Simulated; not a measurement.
# N, CAM-B3LYP: a self-consistent calculation at fixed positions

Program: an electronic-structure code (development build), plane waves with its own PAW datasets. The system is an isolated atom, molecule or cluster in a periodic box.

## Input

Lengths are in Å, energies in eV and positions fractional. Keys for the starting density, mixing and convergence are left out.

```yaml
crystal:
  lattice:
    - [7.297807, 0.0, 0.0]
    - [0.0, 7.297807, 0.0]
    - [0.0, 0.0, 7.297807]
  atoms:
    - { symbol: "N", position: [0.5, 0.5, 0.5], spin: 3.0 }
kpoints:
  mp_grid: { grid: [1, 1, 1], shift: [0, 0, 0] }
magnetization:
  spin_polarized: true
scf:
  occupations: { method: fermi_dirac, width: 0.0212 }
hamiltonian:
  pseudopotentials: { kind: paw }
  xc: cam_b3lyp
basis:
  ecutwfc: 420
```

## Result

- Free energy: -380.0834 eV per cell, -380.0834 eV per atom (its zero depends on the PAW datasets)
- Valence electrons: 5
- k-points at the start of the run: 1
- Spin: collinear
- Total spin moment of the cell: about 3.0 μB

Electrons near each atom are the smooth valence density's integral over a sphere (radii in Å: N 1.02). The spheres may overlap, only waves up to 11 Å⁻¹ are summed, and the values aren't ionic charges. The spin moments are the program's own, from other spheres that don't overlap.

| Atom | Electrons | Spin moment, μB |
|---|---|---|
| N 1 | 4.04 | 3.00 |

Long-wave Fourier components of the smooth valence density, as its integral over the cell times exp(-iG·r), in electrons:

| h k l | d, Å | Re | Im |
|---|---|---|---|
| 0 0 1 | 7.298 | -4.60 | 0.00 |
| 0 1 0 | 7.298 | -4.60 | 0.00 |
| 1 0 0 | 7.298 | -4.60 | 0.00 |
| 0 1 1 | 5.160 | 4.24 | 0.00 |
| 0 1 -1 | 5.160 | 4.24 | 0.00 |
| 1 0 1 | 5.160 | 4.24 | 0.00 |
| 1 0 -1 | 5.160 | 4.24 | 0.00 |
| 1 1 0 | 5.160 | 4.24 | 0.00 |
| 1 -1 0 | 5.160 | 4.24 | 0.00 |
| 1 1 1 | 4.213 | -3.92 | 0.00 |
| 1 1 -1 | 4.213 | -3.92 | 0.00 |
| 1 -1 1 | 4.213 | -3.92 | 0.00 |
| 1 -1 -1 | 4.213 | -3.92 | 0.00 |
| 0 0 2 | 3.649 | 3.63 | 0.00 |

This state isn't known to be the ground state.
